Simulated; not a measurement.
# Be2Li2Rh2, PBE: a self-consistent calculation at fixed positions

Program: an electronic-structure code (development build), plane waves with its own PAW datasets. The cell is a known structure type with other elements put in, at an estimated volume. It was generated, and needn't be a real material.

## Input

Lengths are in Å, energies in eV and positions fractional. Keys for the starting density, mixing and convergence are left out.

```yaml
crystal:
  lattice:
    - [3.460962, 0.0, 0.0]
    - [0.0, 3.460962, 0.0]
    - [0.0, 0.0, 5.771778]
  atoms:
    - { symbol: Be, position: [0.0, 0.0, 0.0] }
    - { symbol: Be, position: [0.5, 0.5, 0.0] }
    - { symbol: Li, position: [0.5, 0.0, 0.659] }
    - { symbol: Li, position: [0.0, 0.5, 0.341] }
    - { symbol: Rh, position: [0.5, 0.0, 0.219] }
    - { symbol: Rh, position: [0.0, 0.5, 0.781] }
kpoints:
  mp_grid: { grid: [5, 5, 3], shift: [0.5, 0.5, 0.5] }
magnetization:
  spin_polarized: false
scf:
  occupations: { method: gaussian, width: 0.0179 }
  lower_state_search: "off"
hamiltonian:
  pseudopotentials: { kind: paw }
  xc: pbe
basis:
  ecutwfc: 420
```

## Result

- Free energy: -13401.2458 eV per cell, -2233.5410 eV per atom (its zero depends on the PAW datasets)
- Energy extrapolated to zero smearing: -13401.2454 eV per cell
- Valence electrons: 44
- k-points at the start of the run: 12
- Spin: not polarised

Electrons near each atom are the smooth valence density's integral over a sphere (radii in Å: Be 1.31, Li 1.40, Rh 1.40). The spheres may overlap, only waves up to 11 Å⁻¹ are summed, and the values aren't ionic charges.

| Atom | Electrons |
|---|---|
| Be 1 | 2.93 |
| Be 2 | 2.93 |
| Li 3 | 3.17 |
| Li 4 | 3.17 |
| Rh 5 | 16.56 |
| Rh 6 | 16.56 |

Long-wave Fourier components of the smooth valence density, as its integral over the cell times exp(-iG·r), in electrons:

| h k l | d, Å | Re | Im |
|---|---|---|---|
| 0 0 1 | 5.772 | 6.01 | 0.00 |
| 0 1 1 | 2.968 | 0.00 | -17.7 |
| 0 1 -1 | 2.968 | 0.00 | 17.7 |
| 1 0 1 | 2.968 | 0.00 | 17.7 |
| 1 0 -1 | 2.968 | 0.00 | -17.7 |
| 0 0 2 | 2.886 | -19.6 | 0.00 |
| 1 1 0 | 2.447 | -20.3 | 0.00 |
| 1 -1 0 | 2.447 | -20.3 | 0.00 |
| 1 1 1 | 2.253 | -1.05 | 0.00 |
| 1 1 -1 | 2.253 | -1.05 | 0.00 |
| 1 -1 1 | 2.253 | -1.05 | 0.00 |
| 1 -1 -1 | 2.253 | -1.05 | 0.00 |
| 0 1 2 | 2.216 | 0.00 | -8.86 |
| 0 1 -2 | 2.216 | 0.00 | 8.86 |

This state isn't known to be the ground state.
